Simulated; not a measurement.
# Ge4Ce4Cu4, a composed functional +U: a self-consistent calculation at fixed positions

Program: an electronic-structure code (development build), plane waves with its own PAW datasets. The cell is a slab in vacuum. It was generated, and needn't be a real material.

## Input

Lengths are in Å, energies in eV and positions fractional. Keys for the starting density, mixing and convergence are left out.

```yaml
crystal:
  lattice:
    - [9.173588, 0.0, 0.0]
    - [1.067043, -4.238784, 0.0]
    - [0.0, 0.0, 17.529617]
  symmetry: { detect: false, time_reversal: true }
  atoms:
    - { symbol: Ge, position: [0.803384, 0.460942, 0.070516] }
    - { symbol: Ge, position: [0.017372, 0.840976, 0.257475] }
    - { symbol: Ge, position: [0.292118, 0.7336, 0.022581] }
    - { symbol: Ge, position: [0.475546, 0.138418, 0.224259] }
    - { symbol: Ce, position: [0.113017, 0.281097, 0.140239] }
    - { symbol: Ce, position: [0.317169, 0.734113, 0.336501] }
    - { symbol: Ce, position: [0.550659, 0.097527, 0.054103] }
    - { symbol: Ce, position: [0.731236, 0.550951, 0.239442] }
    - { symbol: Cu, position: [0.387965, 0.694993, 0.158168] }
    - { symbol: Cu, position: [0.608815, 0.094094, 0.366256] }
    - { symbol: Cu, position: [0.891906, 0.928596, 0.123912] }
    - { symbol: Cu, position: [0.058229, 0.393451, 0.326638] }
kpoints:
  mp_grid: { grid: [2, 4, 1], shift: [0.0, 0.0, 0.0] }
magnetization:
  spin_polarized: false
scf:
  occupations: { method: fermi_dirac }
hamiltonian:
  pseudopotentials: { kind: paw }
  xc: { exchange: { rpw86: 0.88, b88: 0.12 }, correlation: pbe }
  hubbard:
    projectors: all-electron-ortho-atomic
    sites:
      - { species: Ce, l: f, u_eff: 2.36 }
      - { species: Cu, l: d, u_eff: 5.41 }
basis:
  ecutwfc: 420
```

## Result

- Free energy: -70411.5059 eV per cell, -5867.6255 eV per atom (its zero depends on the PAW datasets)
- Energy extrapolated to zero smearing: -70411.1815 eV per cell
- Valence electrons: 180
- k-points at the start of the run: 6
- Spin: not polarised

Electrons near each atom are the smooth valence density's integral over a sphere (radii in Å: Ge 1.40, Ce 1.40, Cu 1.40). The spheres may overlap, only waves up to 11 Å⁻¹ are summed, and the values aren't ionic charges.

| Atom | Electrons |
|---|---|
| Ge 1 | 12.98 |
| Ge 2 | 13.07 |
| Ge 3 | 12.70 |
| Ge 4 | 12.98 |
| Ce 5 | 9.23 |
| Ce 6 | 9.23 |
| Ce 7 | 9.24 |
| Ce 8 | 9.23 |
| Cu 9 | 18.58 |
| Cu 10 | 18.20 |
| Cu 11 | 18.64 |
| Cu 12 | 18.47 |

Eigenvalues of the Hubbard occupation matrices (for one spin):

- Ce 5 4f: 0.01 0.01 0.02 0.02 0.03 0.04 0.35
- Ce 6 4f: 0.01 0.01 0.01 0.01 0.01 0.01 0.51
- Ce 7 4f: 0.00 0.01 0.02 0.02 0.03 0.03 0.41
- Ce 8 4f: 0.01 0.01 0.02 0.02 0.02 0.02 0.42
- Cu 9 3d: 0.97 0.98 0.98 0.98 0.98
- Cu 10 3d: 0.99 0.99 0.99 0.99 0.99
- Cu 11 3d: 0.97 0.98 0.98 0.98 0.99
- Cu 12 3d: 0.98 0.98 0.99 0.99 0.99

Long-wave Fourier components of the smooth valence density, as the integral over the cell of the density times exp(-iG·r), in electrons:

| h k l | d, Å | Re | Im |
|---|---|---|---|
| 0 0 1 | 17.530 | 43.3 | -129 |
| 1 0 0 | 8.896 | -3.23 | -1.73 |
| 0 0 2 | 8.765 | -33.5 | -27.9 |
| 1 0 1 | 7.933 | -1.05 | -2.89 |
| 1 0 -1 | 7.933 | 0.58 | 1.92 |
| 1 0 2 | 6.244 | -4.01 | 1.59 |
| 1 0 -2 | 6.244 | -13.4 | 7.66 |
| 0 0 3 | 5.843 | 16.4 | -21.0 |
| 1 0 3 | 4.884 | 15.6 | -0.21 |
| 1 0 -3 | 4.884 | -12.2 | -8.00 |
| 2 0 0 | 4.448 | 20.4 | 11.6 |
| 0 0 4 | 4.382 | -24.2 | -28.7 |
| 2 0 1 | 4.311 | -8.75 | 11.4 |
| 2 0 -1 | 4.311 | -16.7 | 64.8 |

This state isn't known to be the ground state. Spin polarisation was switched off, and a magnetic state may lie much lower.
